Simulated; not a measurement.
# CuI, a composed functional: a self-consistent calculation at fixed positions

Program: an electronic-structure code (development build), plane waves with its own PAW datasets. The cell matches entry 9008844 of the Crystallography Open Database, at 0.977 times its volume per atom.

## Input

Lengths are in Å, energies in eV and positions fractional. Keys for the starting density, mixing and convergence are left out.

```yaml
crystal:
  lattice:
    - [0.0, 2.99816825, 2.99816825]
    - [2.99816825, 0.0, 2.99816825]
    - [2.99816825, 2.99816825, 0.0]
  atoms:
    - { symbol: Cu, position: [0.0, 0.0, 0.0] }
    - { symbol: I, position: [0.25, 0.25, 0.25] }
kpoints:
  mp_grid: { grid: [3, 3, 3], shift: [0, 0, 0] }
magnetization:
  spin_polarized: false
scf:
  occupations: { method: gaussian, width: 0.0429 }
hamiltonian:
  pseudopotentials: { kind: paw }
  xc:
    exchange: pbe
    correlation: pbe
    exx: { coeff: 0.213, omega: 0.235 }
basis:
  ecutwfc: 420
```

## Result

The hybrid ran on the mesh above. Its free energy and density were then corrected to a 5×5×5 mesh, by adding the change that a PBE run showed between the two meshes.

- Free energy: -14141.8148 eV per cell, -7070.9074 eV per atom (its zero depends on the PAW datasets)
- Valence electrons: 36
- k-points at the start of the run: 4
- Spin: not polarised

Electrons near each atom are the smooth valence density's integral over a sphere (radii in Å: Cu 1.40, I 1.40). The spheres may overlap, only waves up to 11 Å⁻¹ are summed, and the values aren't ionic charges.

| Atom | Electrons |
|---|---|
| Cu 1 | 18.56 |
| I 2 | 15.24 |

Long-wave Fourier components of the smooth valence density, as its integral over the cell times exp(-iG·r), in electrons:

| h k l | d, Å | Re | Im |
|---|---|---|---|
| 0 0 1 | 3.462 | 15.5 | -11.3 |
| 0 1 0 | 3.462 | 15.5 | -11.3 |
| 1 0 0 | 3.462 | 15.5 | -11.3 |
| 1 1 1 | 3.462 | 15.5 | 11.3 |
| 0 1 1 | 2.998 | 4.53 | 0.00 |
| 1 0 1 | 2.998 | 4.53 | 0.00 |
| 1 1 0 | 2.998 | 4.53 | 0.00 |
| 0 1 -1 | 2.120 | 19.0 | 0.00 |
| 1 0 -1 | 2.120 | 19.0 | 0.00 |
| 1 1 2 | 2.120 | 19.0 | 0.00 |
| 1 2 1 | 2.120 | 19.0 | 0.00 |
| 1 -1 0 | 2.120 | 19.0 | 0.00 |
| 2 1 1 | 2.120 | 19.0 | 0.00 |
| 1 1 -1 | 1.808 | 10.5 | -5.61 |

This state isn't known to be the ground state.
